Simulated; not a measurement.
# In6P2, a composed functional: a self-consistent calculation at fixed positions

Program: an electronic-structure code (development build), plane waves with its own PAW datasets. The cell is a known structure type with other elements put in, then strained and with its atoms displaced. It was generated, and needn't be a real material.

## Input

Lengths are in Å, energies in eV and positions fractional. Keys for the starting density, mixing and convergence are left out.

```yaml
crystal:
  lattice:
    - [5.359207, 0.03526, -0.065423]
    - [0.03526, 5.469649, 0.106418]
    - [-0.065423, 0.106418, 5.60986]
  atoms:
    - { symbol: In, position: [0.249243, 0.001513, 0.50109] }
    - { symbol: In, position: [0.489972, 0.751516, 0.995242] }
    - { symbol: In, position: [0.766758, 0.993599, 0.500074] }
    - { symbol: In, position: [0.495927, 0.249557, 0.024563] }
    - { symbol: In, position: [0.996528, 0.491962, 0.7466] }
    - { symbol: In, position: [0.991214, 0.49693, 0.252162] }
    - { symbol: P, position: [0.99409, 0.99254, 0.993037] }
    - { symbol: P, position: [0.489386, 0.498402, 0.482937] }
kpoints:
  mp_grid: { grid: [4, 4, 3], shift: [0.0, 0.0, 0.5] }
magnetization:
  spin_polarized: false
scf:
  occupations: { method: fermi_dirac }
  lower_state_search: "off"
hamiltonian:
  pseudopotentials: { kind: paw }
  xc:
    exchange: { pbe: { weight: 1.0, kappa: 0.721, mu: 0.2574 } }
    correlation: { pbe: { weight: 1.0, beta: 0.0307 } }
basis:
  ecutwfc: 420
```

## Result

- Free energy: -35395.6198 eV per cell, -4424.4525 eV per atom (its zero depends on the PAW datasets)
- Energy extrapolated to zero smearing: -35395.5614 eV per cell
- Valence electrons: 88
- k-points at the start of the run: 26
- Spin: not polarised

Electrons near each atom are the smooth valence density's integral over a sphere (radii in Å: In 1.40, P 1.39). The spheres may overlap, only waves up to 11 Å⁻¹ are summed, and the values aren't ionic charges.

| Atom | Electrons |
|---|---|
| In 1 | 11.60 |
| In 2 | 11.56 |
| In 3 | 11.60 |
| In 4 | 11.57 |
| In 5 | 11.54 |
| In 6 | 11.55 |
| P 7 | 4.32 |
| P 8 | 4.31 |

Long-wave Fourier components of the smooth valence density, as its integral over the cell times exp(-iG·r), in electrons:

| h k l | d, Å | Re | Im |
|---|---|---|---|
| 0 0 1 | 5.606 | -0.49 | -1.49 |
| 0 1 0 | 5.466 | 0.13 | -0.28 |
| 1 0 0 | 5.358 | 1.18 | -0.29 |
| 0 1 1 | 3.991 | -13.9 | 0.51 |
| 1 0 -1 | 3.921 | -14.4 | -2.05 |
| 1 1 0 | 3.853 | -11.9 | -0.91 |
| 0 1 -1 | 3.840 | -10.9 | -0.50 |
| 1 0 1 | 3.827 | -13.6 | 1.06 |
| 1 -1 0 | 3.800 | -11.7 | -0.05 |
| 1 -1 -1 | 3.212 | 0.54 | 0.19 |
| 1 1 1 | 3.190 | 1.50 | -0.12 |
| 1 1 -1 | 3.161 | -1.48 | 0.06 |
| 1 -1 1 | 3.083 | -3.19 | -0.15 |
| 0 0 2 | 2.803 | 17.0 | -1.48 |

This state isn't known to be the ground state.
